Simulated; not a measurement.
# O3PbTi, a composed functional: a self-consistent calculation at fixed positions

Program: an electronic-structure code (development build), plane waves with its own PAW datasets. The cell is strained, with displaced atoms. It was generated, and needn't be a real material.

## Input

Lengths are in Å, energies in eV and positions fractional. Keys for the starting density, mixing and convergence are left out.

```yaml
crystal:
  lattice:
    - [3.80320646, -0.00114863, -0.00051168]
    - [-0.00114863, 3.86496576, 0.04547157]
    - [-0.00054195, 0.04816103, 4.14853125]
  atoms:
    - { symbol: O, position: [0.49945322, 0.97107084, 0.60343974] }
    - { symbol: O, position: [0.01288293, 0.51938365, 0.60301205] }
    - { symbol: O, position: [0.49065557, 0.51114343, 0.11577078] }
    - { symbol: Pb, position: [0.0001947, 0.99624492, 0.00621509] }
    - { symbol: Ti, position: [0.47369676, 0.51131347, 0.51970466], spin: 1.0 }
kpoints:
  mp_grid: { grid: [3, 3, 3], shift: [0, 0, 0] }
magnetization:
  spin_polarized: true
scf:
  occupations: { method: methfessel_paxton, width: 0.0788 }
hamiltonian:
  pseudopotentials: { kind: paw }
  xc:
    exchange: pbe
    correlation: pbe
    exx: { coeff: 0.245, omega: 0.225 }
basis:
  ecutwfc: 420
```

## Result

The hybrid ran on the mesh above. Its free energy and density were then corrected to a 5×5×4 mesh, by adding the change that a PBE run showed between the two meshes.

- Free energy: -16114.3744 eV per cell, -3222.8749 eV per atom (its zero depends on the PAW datasets)
- Valence electrons: 44
- k-points at the start of the run: 14
- Spin: collinear, with every site's spin moment under 0.01 μB

Electrons near each atom are the smooth valence density's integral over a sphere (radii in Å: O 0.95, Pb 1.40, Ti 1.40). The spheres may overlap, only waves up to 11 Å⁻¹ are summed, and the values aren't ionic charges.

| Atom | Electrons |
|---|---|
| O 1 | 5.79 |
| O 2 | 5.81 |
| O 3 | 5.82 |
| Pb 4 | 11.82 |
| Ti 5 | 12.76 |

Long-wave Fourier components of the smooth valence density, as the integral over the cell of the density times exp(-iG·r), in electrons:

| h k l | d, Å | Re | Im |
|---|---|---|---|
| 0 0 1 | 4.148 | -3.56 | 3.51 |
| 0 1 0 | 3.864 | -4.35 | 2.75 |
| 1 0 0 | 3.803 | -4.23 | -2.14 |
| 0 1 1 | 2.861 | 10.0 | 0.60 |
| 1 0 -1 | 2.804 | 10.1 | -0.54 |
| 1 0 1 | 2.803 | 10.6 | 2.97 |
| 0 1 -1 | 2.795 | 11.1 | -2.90 |
| 1 -1 0 | 2.711 | 8.87 | 2.57 |
| 1 1 0 | 2.710 | 9.14 | 0.79 |
| 1 -1 -1 | 2.287 | 8.55 | 4.82 |
| 1 1 1 | 2.286 | 8.05 | -6.77 |
| 1 -1 1 | 2.252 | 7.99 | -7.69 |
| 1 1 -1 | 2.252 | 8.13 | 5.68 |
| 0 0 2 | 2.074 | 11.5 | -11.0 |

This state isn't known to be the ground state. A hybrid can settle in a wrong state on a partly filled d or f shell, so these values are doubtful.
